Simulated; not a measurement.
# CsCrP2S7, PBEsol: a self-consistent calculation at fixed positions

Program: an electronic-structure code (development build), plane waves with its own PAW datasets. The cell is strained, with displaced atoms. It was generated, and needn't be a real material.

## Input

Lengths are in Å, energies in eV and positions fractional. Keys for the starting density, mixing and convergence are left out.

```yaml
crystal:
  lattice:
    - [4.399302, 4.637417, -0.071137]
    - [4.408908, -4.646057, -0.018961]
    - [0.982669, 0.035679, -6.631152]
  atoms:
    - { symbol: Cs, position: [0.901701, 0.089205, 0.00038] }
    - { symbol: Cr, position: [0.482948, 0.521637, 0.538322] }
    - { symbol: P, position: [0.950203, 0.651027, 0.567557] }
    - { symbol: P, position: [0.32706, 0.053245, 0.444504] }
    - { symbol: S, position: [0.695116, 0.63277, 0.771354] }
    - { symbol: S, position: [0.350256, 0.281835, 0.231615] }
    - { symbol: S, position: [0.874243, 0.53292, 0.340211] }
    - { symbol: S, position: [0.475381, 0.155552, 0.669235] }
    - { symbol: S, position: [0.163265, 0.523007, 0.712807] }
    - { symbol: S, position: [0.452427, 0.83282, 0.28232] }
    - { symbol: S, position: [0.006771, 0.006527, 0.505997] }
kpoints:
  mp_grid: { grid: [3, 3, 3], shift: [0.0, 0.5, 0.0] }
magnetization:
  spin_polarized: false
scf:
  occupations: { method: cold, width: 0.046 }
  lower_state_search: "off"
hamiltonian:
  pseudopotentials: { kind: paw }
  xc: pbesol
basis:
  ecutwfc: 420
```

## Result

- Free energy: -16612.7749 eV per cell, -1510.2523 eV per atom (its zero depends on the PAW datasets)
- Energy extrapolated to zero smearing: -16612.7724 eV per cell
- Valence electrons: 75
- k-points at the start of the run: 14
- Spin: not polarised

Electrons near each atom are the smooth valence density's integral over a sphere (radii in Å: Cs 1.40, Cr 1.40, P 1.39, S 1.32). The spheres may overlap, only waves up to 11 Å⁻¹ are summed, and the values aren't ionic charges.

| Atom | Electrons |
|---|---|
| Cs 1 | 6.68 |
| Cr 2 | 13.36 |
| P 3 | 5.97 |
| P 4 | 5.94 |
| S 5 | 5.51 |
| S 6 | 5.51 |
| S 7 | 5.58 |
| S 8 | 5.45 |
| S 9 | 5.64 |
| S 10 | 5.43 |
| S 11 | 5.48 |

Long-wave Fourier components of the smooth valence density, as its integral over the cell times exp(-iG·r), in electrons:

| h k l | d, Å | Re | Im |
|---|---|---|---|
| 0 0 1 | 6.620 | -23.9 | 3.50 |
| 0 1 0 | 6.360 | -9.22 | 0.46 |
| 1 0 0 | 6.336 | -8.36 | -2.19 |
| 1 0 1 | 4.884 | 7.35 | 6.55 |
| 0 1 1 | 4.853 | 9.53 | -12.5 |
| 1 -1 0 | 4.641 | 13.9 | -2.84 |
| 0 1 -1 | 4.359 | 13.4 | 1.66 |
| 1 1 0 | 4.350 | 2.52 | -0.66 |
| 1 0 -1 | 4.322 | 12.8 | 5.70 |
| 1 1 1 | 3.929 | -9.09 | 3.84 |
| 1 -1 1 | 3.821 | -7.87 | 10.8 |
| 1 -1 -1 | 3.781 | -6.59 | 4.52 |
| 1 1 -1 | 3.399 | 1.32 | -2.24 |
| 0 0 2 | 3.310 | 3.79 | -4.90 |

This state isn't known to be the ground state.
